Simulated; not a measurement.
# Ag3Ho, RPBE +U with spin-orbit coupling: a self-consistent calculation at fixed positions

Program: an electronic-structure code (development build), plane waves with its own PAW datasets. The cell is a known structure type with other elements put in, at an estimated volume. It was generated, and needn't be a real material.

## Input

Lengths are in Å, energies in eV and positions fractional. Keys for the starting density, mixing and convergence are left out.

```yaml
crystal:
  lattice:
    - [4.239947, 0.0, 0.0]
    - [0.0, 4.239947, 0.0]
    - [0.0, 0.0, 4.239947]
  atoms:
    - { symbol: Ag, position: [0.0, 0.5, 0.5] }
    - { symbol: Ag, position: [0.5, 0.0, 0.5] }
    - { symbol: Ag, position: [0.5, 0.5, 0.0] }
    - { symbol: Ho, position: [0.0, 0.0, 0.0] }
kpoints:
  mp_grid: { grid: [4, 4, 4], shift: [0.0, 0.0, 0.0] }
magnetization:
  noncollinear: true
  spin_orbit: true
scf:
  occupations: { method: methfessel_paxton, width: 0.0106 }
hamiltonian:
  pseudopotentials: { kind: paw_fr }
  xc: rpbe
  hubbard:
    projectors: all-electron-ortho-atomic
    sites: [{ species: Ho, l: f, u_eff: 2.26 }]
basis:
  ecutwfc: 420
```

## Result

- Free energy: -34143.8980 eV per cell, -8535.9745 eV per atom (its zero depends on the PAW datasets)
- Energy extrapolated to zero smearing: -34143.8979 eV per cell
- Valence electrons: 78
- k-points at the start of the run: 36 (the crystal's symmetry wasn't imposed)
- Spin: spinor wavefunctions, with every site's spin moment under 0.01 μB

Electrons near each atom are the smooth valence density's integral over a sphere (radii in Å: Ag 1.40, Ho 1.40). The spheres may overlap, only waves up to 11 Å⁻¹ are summed, and the values aren't ionic charges.

| Atom | Electrons |
|---|---|
| Ag 1 | 18.13 |
| Ag 2 | 18.13 |
| Ag 3 | 18.13 |
| Ho 4 | 18.98 |

Eigenvalues of the Hubbard occupation matrices (spin and orbital together):

- Ho 4 4f: 0.01 0.01 0.28 0.28 1.00 1.00 1.00 1.00 1.00 1.00 1.00 1.00 1.00 1.00

Long-wave Fourier components of the smooth valence density, as its integral over the cell times exp(-iG·r), in electrons:

| h k l | d, Å | Re | Im |
|---|---|---|---|
| 0 0 1 | 4.240 | 1.01 | 0.00 |
| 0 1 0 | 4.240 | 1.01 | 0.00 |
| 1 0 0 | 4.240 | 1.01 | 0.00 |
| 0 1 1 | 2.998 | 0.94 | 0.00 |
| 0 1 -1 | 2.998 | 0.94 | 0.00 |
| 1 0 1 | 2.998 | 0.94 | 0.00 |
| 1 0 -1 | 2.998 | 0.94 | 0.00 |
| 1 1 0 | 2.998 | 0.94 | 0.00 |
| 1 -1 0 | 2.998 | 0.94 | 0.00 |
| 1 1 1 | 2.448 | 43.3 | 0.00 |
| 1 1 -1 | 2.448 | 43.3 | 0.00 |
| 1 -1 1 | 2.448 | 43.3 | 0.00 |
| 1 -1 -1 | 2.448 | 43.3 | 0.00 |
| 0 0 2 | 2.120 | 37.1 | 0.00 |

A later search on this cell and these settings reached a state 594 meV per atom lower, so the state above isn't the ground state. An open f shell has many self-consistent states, and a run often ends in a higher one.
